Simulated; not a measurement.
# Ba2Sb2Ag2, PBE: a self-consistent calculation at fixed positions

Program: an electronic-structure code (development build), plane waves with its own PAW datasets. The cell is a known structure type with other elements put in, at an estimated volume. It was generated, and needn't be a real material.

## Input

Lengths are in Å, energies in eV and positions fractional. Keys for the starting density, mixing and convergence are left out.

```yaml
crystal:
  lattice:
    - [2.344894, 4.061476, 0.0]
    - [-2.344894, 4.061476, 0.0]
    - [0.0, 0.0, 9.208509]
  atoms:
    - { symbol: Ba, position: [0.0, 0.0, 0.0] }
    - { symbol: Ba, position: [0.0, 0.0, 0.5] }
    - { symbol: Sb, position: [0.3333, 0.3334, 0.25] }
    - { symbol: Sb, position: [0.6666, 0.6667, 0.75] }
    - { symbol: Ag, position: [0.3333, 0.3334, 0.75] }
    - { symbol: Ag, position: [0.6666, 0.6667, 0.25] }
kpoints:
  mp_grid: { grid: [5, 5, 2], shift: [0.0, 0.0, 0.5] }
magnetization:
  spin_polarized: false
scf:
  occupations: { method: fermi_dirac }
  lower_state_search: "off"
hamiltonian:
  pseudopotentials: { kind: paw }
  xc: pbe
basis:
  ecutwfc: 420
```

## Result

- Free energy: -40053.6414 eV per cell, -6675.6069 eV per atom (its zero depends on the PAW datasets)
- Energy extrapolated to zero smearing: -40053.6224 eV per cell
- Valence electrons: 88
- k-points at the start of the run: 9
- Spin: not polarised

Electrons near each atom are the smooth valence density's integral over a sphere (radii in Å: Ba 1.40, Sb 1.40, Ag 1.40). The spheres may overlap, only waves up to 11 Å⁻¹ are summed, and the values aren't ionic charges.

| Atom | Electrons |
|---|---|
| Ba 1 | 7.38 |
| Ba 2 | 7.38 |
| Sb 3 | 13.28 |
| Sb 4 | 13.28 |
| Ag 5 | 18.18 |
| Ag 6 | 18.18 |

Long-wave Fourier components of the smooth valence density, as its integral over the cell times exp(-iG·r), in electrons:

| h k l | d, Å | Re | Im |
|---|---|---|---|
| 0 0 2 | 4.604 | -43.1 | 0.00 |
| 1 1 0 | 4.061 | -15.5 | 0.00 |
| 0 1 0 | 4.061 | -15.5 | 0.01 |
| 1 0 0 | 4.061 | -15.5 | -0.01 |
| 1 1 1 | 3.716 | -6.79 | 0.00 |
| 1 1 -1 | 3.716 | 6.79 | 0.00 |
| 0 1 1 | 3.716 | 6.79 | 0.00 |
| 0 1 -1 | 3.716 | -6.79 | 0.00 |
| 1 0 1 | 3.716 | 6.79 | 0.00 |
| 1 0 -1 | 3.716 | -6.79 | 0.00 |
| 1 1 2 | 3.046 | 28.8 | 0.00 |
| 1 1 -2 | 3.046 | 28.8 | 0.00 |
| 0 1 2 | 3.046 | 28.8 | -0.01 |
| 0 1 -2 | 3.046 | 28.8 | -0.01 |

This state isn't known to be the ground state.
